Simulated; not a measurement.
# Ir2O4, PBE with spin-orbit coupling: a self-consistent calculation at fixed positions

Program: an electronic-structure code (development build), plane waves with its own PAW datasets. The cell is strained, with displaced atoms. It was generated, and needn't be a real material.

## Input

Lengths are in Å, energies in eV and positions fractional. Keys for the starting density, mixing and convergence are left out.

```yaml
crystal:
  lattice:
    - [4.455298, -0.0544, -0.05344]
    - [-0.0544, 4.648569, 0.05755]
    - [-0.037468, 0.040349, 3.141059]
  atoms:
    - { symbol: Ir, position: [0.997824, 0.999313, 0.00478], spin: 1, spin_axis: [-0.01193, 0.01284, 0.99985] }
    - { symbol: Ir, position: [0.512734, 0.506115, 0.469716], spin: 1, spin_axis: [-0.01193, 0.01284, 0.99985] }
    - { symbol: O, position: [0.283949, 0.354047, 0.917063] }
    - { symbol: O, position: [0.200466, 0.859791, 0.539721] }
    - { symbol: O, position: [0.706141, 0.689378, 0.050419] }
    - { symbol: O, position: [0.75954, 0.185121, 0.511177] }
kpoints:
  mp_grid: { grid: [4, 4, 6], shift: [0.0, 0.0, 0.5] }
magnetization:
  noncollinear: true
  spin_orbit: true
scf:
  occupations: { method: fermi_dirac, width: 0.0219 }
hamiltonian:
  pseudopotentials: { kind: paw_fr }
  xc: pbe
basis:
  ecutwfc: 420
```

## Result

- Free energy: -26197.4291 eV per cell, -4366.2382 eV per atom (its zero depends on the PAW datasets)
- Energy extrapolated to zero smearing: -26197.4271 eV per cell
- Valence electrons: 58
- k-points at the start of the run: 96
- Spin: spinor wavefunctions, with every site's spin moment under 0.01 μB

Electrons near each atom are the smooth valence density's integral over a sphere (radii in Å: Ir 1.40, O 0.95). The spheres may overlap, only waves up to 11 Å⁻¹ are summed, and the values aren't ionic charges.

| Atom | Electrons |
|---|---|
| Ir 1 | 16.53 |
| Ir 2 | 16.83 |
| O 3 | 5.75 |
| O 4 | 5.77 |
| O 5 | 5.87 |
| O 6 | 5.76 |

Long-wave Fourier components of the smooth valence density, as its integral over the cell times exp(-iG·r), in electrons:

| h k l | d, Å | Re | Im |
|---|---|---|---|
| 0 1 0 | 4.646 | 0.32 | 0.47 |
| 1 0 0 | 4.453 | -0.55 | 1.33 |
| 1 -1 0 | 3.253 | 23.0 | -0.67 |
| 1 1 0 | 3.178 | 22.4 | -0.43 |
| 0 0 1 | 3.140 | -0.51 | 0.06 |
| 0 1 1 | 2.632 | 11.6 | 2.50 |
| 1 0 -1 | 2.595 | 9.61 | -2.14 |
| 0 1 -1 | 2.572 | 6.79 | -0.16 |
| 1 0 1 | 2.538 | 16.9 | 0.95 |
| 0 2 0 | 2.323 | 7.96 | 1.38 |
| 1 -1 -1 | 2.299 | 11.5 | 4.45 |
| 1 1 1 | 2.234 | -12.4 | 0.56 |
| 1 1 -1 | 2.233 | -8.70 | 2.05 |
| 2 0 0 | 2.227 | 1.45 | -2.89 |

This state isn't known to be the ground state.
